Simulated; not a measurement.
# NbSnB2O6, PBE: a self-consistent calculation at fixed positions

Program: an electronic-structure code (development build), plane waves with its own PAW datasets. The cell is a known structure type with other elements put in, then strained and with its atoms displaced. It was generated, and needn't be a real material.

## Input

Lengths are in Å, energies in eV and positions fractional. Keys for the starting density, mixing and convergence are left out.

```yaml
crystal:
  lattice:
    - [4.677445, -0.005515, -0.012681]
    - [-2.343499, 4.116849, 0.027238]
    - [-0.010414, -2.716848, 5.055237]
  atoms:
    - { symbol: Nb, position: [0.994512, 0.999599, 0.999041] }
    - { symbol: Sn, position: [0.512697, 0.00578, 0.504705] }
    - { symbol: B, position: [0.24646, 0.492204, 0.727993] }
    - { symbol: B, position: [0.748408, 0.504064, 0.261794] }
    - { symbol: O, position: [0.53257, 0.472534, 0.733715] }
    - { symbol: O, position: [0.251731, 0.787063, 0.746041] }
    - { symbol: O, position: [0.951321, 0.221804, 0.733195] }
    - { symbol: O, position: [0.466754, 0.525982, 0.269473] }
    - { symbol: O, position: [0.743465, 0.218479, 0.266325] }
    - { symbol: O, position: [0.046619, 0.791856, 0.26873] }
kpoints:
  mp_grid: { grid: [5, 5, 4], shift: [0.0, 0.5, 0.0] }
magnetization:
  spin_polarized: false
scf:
  occupations: { method: fermi_dirac }
  lower_state_search: "off"
hamiltonian:
  pseudopotentials: { kind: paw }
  xc: pbe
basis:
  ecutwfc: 420
```

## Result

- Free energy: -14295.2476 eV per cell, -1429.5248 eV per atom (its zero depends on the PAW datasets)
- Energy extrapolated to zero smearing: -14295.1328 eV per cell
- Valence electrons: 69
- k-points at the start of the run: 51
- Spin: not polarised

Electrons near each atom are the smooth valence density's integral over a sphere (radii in Å: Nb 1.40, Sn 1.40, B 1.15, O 0.95). The spheres may overlap, only waves up to 11 Å⁻¹ are summed, and the values aren't ionic charges.

| Atom | Electrons |
|---|---|
| Nb 1 | 11.46 |
| Sn 2 | 13.00 |
| B 3 | 5.55 |
| B 4 | 5.51 |
| O 5 | 5.94 |
| O 6 | 5.96 |
| O 7 | 6.00 |
| O 8 | 5.95 |
| O 9 | 5.97 |
| O 10 | 5.93 |

Long-wave Fourier components of the smooth valence density, as its integral over the cell times exp(-iG·r), in electrons:

| h k l | d, Å | Re | Im |
|---|---|---|---|
| 0 0 1 | 5.069 | -4.55 | 0.40 |
| 0 1 -1 | 3.961 | -1.78 | 0.61 |
| 1 -1 0 | 3.941 | -2.33 | 0.30 |
| 1 0 0 | 3.925 | -1.56 | 1.10 |
| 0 1 0 | 3.634 | 8.85 | -0.51 |
| 1 0 -1 | 3.582 | 9.34 | -0.65 |
| 1 -1 1 | 3.574 | 9.51 | -0.93 |
| 1 -1 -1 | 2.792 | 19.5 | 0.38 |
| 0 1 -2 | 2.778 | 21.6 | 0.06 |
| 1 0 1 | 2.776 | 20.2 | -0.66 |
| 0 0 2 | 2.534 | -12.5 | 0.41 |
| 0 1 1 | 2.458 | 0.75 | 0.57 |
| 1 0 -2 | 2.434 | -0.51 | 0.36 |
| 1 -1 2 | 2.425 | 0.97 | 0.85 |

This state isn't known to be the ground state.
